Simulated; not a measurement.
# Ag4Ga4Se8, a composed functional: a self-consistent calculation at fixed positions

Program: an electronic-structure code (development build), plane waves with its own PAW datasets. The cell is a slab in vacuum. It was generated, and needn't be a real material.

## Input

Lengths are in Å, energies in eV and positions fractional. Keys for the starting density, mixing and convergence are left out.

```yaml
crystal:
  lattice:
    - [6.034992, 0.0, 0.0]
    - [3.132106, -6.180818, 0.0]
    - [0.0, 0.0, 26.82034962]
  atoms:
    - { symbol: Ag, position: [0.913366, 0.203576, 0.38424397] }
    - { symbol: Ag, position: [0.693374, 0.621405, 0.58018331] }
    - { symbol: Ag, position: [0.589068, 0.831279, 0.43622574] }
    - { symbol: Ag, position: [0.371024, 0.259751, 0.6315442] }
    - { symbol: Ga, position: [0.331333, 0.417115, 0.48559125] }
    - { symbol: Ga, position: [0.07392, 0.866905, 0.68307647] }
    - { symbol: Ga, position: [0.19129, 0.566943, 0.34136257] }
    - { symbol: Ga, position: [0.997782, 0.030186, 0.53250415] }
    - { symbol: Se, position: [0.191635, 0.129245, 0.46511207] }
    - { symbol: Se, position: [0.960293, 0.591308, 0.66368874] }
    - { symbol: Se, position: [0.470544, 0.502907, 0.41211189] }
    - { symbol: Se, position: [0.240851, 0.953402, 0.6045479] }
    - { symbol: Se, position: [0.788716, 0.888845, 0.36123703] }
    - { symbol: Se, position: [0.607053, 0.349822, 0.54324802] }
    - { symbol: Se, position: [0.151448, 0.27261, 0.31692354] }
    - { symbol: Se, position: [0.918453, 0.731555, 0.51348305] }
kpoints:
  mp_grid: { grid: [4, 3, 1], shift: [0.5, 0.0, 0.0] }
magnetization:
  spin_polarized: false
scf:
  occupations: { method: fermi_dirac }
  lower_state_search: "off"
hamiltonian:
  pseudopotentials: { kind: paw }
  xc:
    exchange: { pbe: { weight: 1.0, kappa: 1.286, mu: 0.2214 } }
    correlation: { pbe: { weight: 1.0, beta: 0.0361 } }
efield:
  axis: 3
  dipole_correction: true
basis:
  ecutwfc: 420
```

## Result

- Free energy: -89522.2477 eV per cell, -5595.1405 eV per atom (its zero depends on the PAW datasets)
- Energy extrapolated to zero smearing: -89522.1122 eV per cell
- Valence electrons: 256
- k-points at the start of the run: 6
- Spin: not polarised

Electrons near each atom are the smooth valence density's integral over a sphere (radii in Å: Ag 1.40, Ga 1.40, Se 1.40). The spheres may overlap, only waves up to 11 Å⁻¹ are summed, and the values aren't ionic charges.

| Atom | Electrons |
|---|---|
| Ag 1 | 18.08 |
| Ag 2 | 18.14 |
| Ag 3 | 18.12 |
| Ag 4 | 17.90 |
| Ga 5 | 12.31 |
| Ga 6 | 11.81 |
| Ga 7 | 12.01 |
| Ga 8 | 12.23 |
| Se 9 | 15.13 |
| Se 10 | 14.98 |
| Se 11 | 15.13 |
| Se 12 | 15.10 |
| Se 13 | 14.97 |
| Se 14 | 15.35 |
| Se 15 | 15.01 |
| Se 16 | 15.10 |

Long-wave Fourier components of the smooth valence density, as its integral over the cell times exp(-iG·r), in electrons:

| h k l | d, Å | Re | Im |
|---|---|---|---|
| 0 0 1 | 26.820 | -196 | -4.08 |
| 0 0 2 | 13.410 | 67.3 | 4.94 |
| 0 0 3 | 8.940 | 31.8 | -2.03 |
| 0 0 4 | 6.705 | -47.1 | -2.44 |
| 0 1 0 | 6.181 | -5.55 | -1.87 |
| 0 1 1 | 6.023 | -14.6 | 1.22 |
| 0 1 -1 | 6.023 | 20.7 | 0.68 |
| 0 1 2 | 5.613 | 15.5 | 4.19 |
| 0 1 -2 | 5.613 | -11.8 | -2.34 |
| 1 1 0 | 5.463 | -12.4 | 4.74 |
| 1 0 0 | 5.383 | 21.5 | -12.7 |
| 0 0 5 | 5.364 | 6.96 | 5.80 |
| 1 1 1 | 5.353 | 3.32 | 3.79 |
| 1 1 -1 | 5.353 | 4.13 | -0.45 |

This state isn't known to be the ground state.
